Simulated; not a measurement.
# Se6AuTa2, PBE: a self-consistent calculation at fixed positions

Program: an electronic-structure code (development build), plane waves with its own PAW datasets. The cell is a known structure type with other elements put in, then strained and with its atoms displaced. It was generated, and needn't be a real material.

## Input

Lengths are in Å, energies in eV and positions fractional. Keys for the starting density, mixing and convergence are left out.

```yaml
crystal:
  lattice:
    - [0.003911, 3.570572, 0.001882]
    - [6.460479, -1.778241, 0.001074]
    - [-1.725551, 1.778236, -9.849765]
  atoms:
    - { symbol: Se, position: [0.081994, 0.819826, 0.769788] }
    - { symbol: Se, position: [0.979172, 0.217601, 0.217852] }
    - { symbol: Au, position: [0.985521, 0.007344, 0.016761] }
    - { symbol: Se, position: [0.703197, 0.689766, 0.133229] }
    - { symbol: Se, position: [0.231859, 0.310157, 0.857553] }
    - { symbol: Ta, position: [0.365162, 0.904005, 0.279261] }
    - { symbol: Ta, position: [0.698681, 0.047056, 0.704961] }
    - { symbol: Se, position: [0.388122, 0.229914, 0.528823] }
    - { symbol: Se, position: [0.637834, 0.748545, 0.453589] }
kpoints:
  mp_grid: { grid: [5, 3, 2], shift: [0.0, 0.5, 0.5] }
magnetization:
  spin_polarized: false
scf:
  occupations: { method: fermi_dirac }
  lower_state_search: "off"
hamiltonian:
  pseudopotentials: { kind: paw }
  xc: pbe
basis:
  ecutwfc: 420
```

## Result

- Free energy: -65830.6982 eV per cell, -7314.5220 eV per atom (its zero depends on the PAW datasets)
- Energy extrapolated to zero smearing: -65830.6309 eV per cell
- Valence electrons: 141
- k-points at the start of the run: 15
- Spin: not polarised

Electrons near each atom are the smooth valence density's integral over a sphere (radii in Å: Se 1.40, Au 1.40, Ta 1.40). The spheres may overlap, only waves up to 11 Å⁻¹ are summed, and the values aren't ionic charges.

| Atom | Electrons |
|---|---|
| Se 1 | 15.26 |
| Se 2 | 15.23 |
| Au 3 | 18.06 |
| Se 4 | 15.27 |
| Se 5 | 14.93 |
| Ta 6 | 11.11 |
| Ta 7 | 11.04 |
| Se 8 | 14.84 |
| Se 9 | 14.92 |

Long-wave Fourier components of the smooth valence density, as its integral over the cell times exp(-iG·r), in electrons:

| h k l | d, Å | Re | Im |
|---|---|---|---|
| 0 0 1 | 9.850 | 7.39 | -3.04 |
| 0 1 0 | 6.365 | 36.2 | 1.20 |
| 0 1 -1 | 5.825 | -4.18 | -4.08 |
| 0 1 1 | 4.968 | 13.1 | 1.30 |
| 0 0 2 | 4.925 | -7.89 | -4.53 |
| 0 1 -2 | 4.269 | -5.25 | 2.48 |
| 0 1 2 | 3.605 | -2.75 | -7.13 |
| 1 0 0 | 3.416 | 8.71 | -0.65 |
| 1 -1 1 | 3.412 | 29.3 | 4.39 |
| 1 0 1 | 3.361 | 48.7 | 3.08 |
| 1 -1 0 | 3.359 | 38.3 | 8.18 |
| 0 0 3 | 3.283 | -26.5 | -8.45 |
| 0 2 -1 | 3.194 | 32.4 | -4.29 |
| 0 2 0 | 3.183 | -35.6 | 2.61 |

This state isn't known to be the ground state.
